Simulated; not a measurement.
# Sb2Zn2Sr, r2SCAN: a self-consistent calculation at fixed positions

Program: an electronic-structure code (development build), plane waves with its own PAW datasets. The cell is a crystal's, with a point defect. It was generated, and needn't be a real material.

## Input

Lengths are in Å, energies in eV and positions fractional. Keys for the starting density, mixing and convergence are left out.

```yaml
crystal:
  lattice:
    - [2.341931, 4.081641, -0.018941]
    - [-2.267774, 4.038826, -0.007282]
    - [-0.019991, -0.02596, 7.786663]
  atoms:
    - { symbol: Sb, position: [0.365722, 0.288067, 0.607985] }
    - { symbol: Zn, position: [0.671921, 0.705988, 0.349117] }
    - { symbol: Sr, position: [0.964979, 0.026927, 0.977666] }
    - { symbol: Sb, position: [0.296752, 0.358067, 0.271062] }
    - { symbol: Zn, position: [0.715758, 0.647901, 0.729321] }
kpoints:
  mp_grid: { grid: [5, 5, 3], shift: [0.0, 0.5, 0.0] }
magnetization:
  spin_polarized: false
scf:
  occupations: { method: fermi_dirac }
  lower_state_search: "off"
hamiltonian:
  pseudopotentials: { kind: paw }
  xc: r2scan
basis:
  ecutwfc: 500
```

## Result

- Free energy: -23205.5227 eV per cell, -4641.1045 eV per atom (its zero depends on the PAW datasets)
- Energy extrapolated to zero smearing: -23205.4977 eV per cell
- Valence electrons: 64
- k-points at the start of the run: 38
- Spin: not polarised

Electrons near each atom are the smooth valence density's integral over a sphere (radii in Å: Sb 1.40, Zn 1.40, Sr 1.40). The spheres may overlap, only waves up to 11 Å⁻¹ are summed, and the values aren't ionic charges.

| Atom | Electrons |
|---|---|
| Sb 1 | 13.15 |
| Zn 2 | 11.11 |
| Sr 3 | 7.97 |
| Sb 4 | 13.29 |
| Zn 5 | 11.19 |

Long-wave Fourier components of the smooth valence density, as its integral over the cell times exp(-iG·r), in electrons:

| h k l | d, Å | Re | Im |
|---|---|---|---|
| 0 0 1 | 7.787 | -11.9 | -1.69 |
| 1 1 0 | 4.060 | -19.6 | 4.23 |
| 1 0 0 | 4.040 | -11.1 | 0.78 |
| 0 1 0 | 3.977 | -11.9 | -2.93 |
| 0 0 2 | 3.893 | -14.7 | 0.53 |
| 1 1 -1 | 3.609 | 10.5 | -4.96 |
| 1 0 -1 | 3.598 | 21.2 | 1.56 |
| 1 1 1 | 3.590 | 20.1 | -0.57 |
| 1 0 1 | 3.575 | 6.16 | 3.52 |
| 0 1 1 | 3.543 | 8.43 | 3.83 |
| 0 1 -1 | 3.540 | 11.8 | -0.38 |
| 1 1 -2 | 2.819 | 5.99 | 2.31 |
| 1 0 -2 | 2.814 | 17.2 | -5.43 |
| 1 1 2 | 2.801 | 23.3 | 3.04 |

This state isn't known to be the ground state.
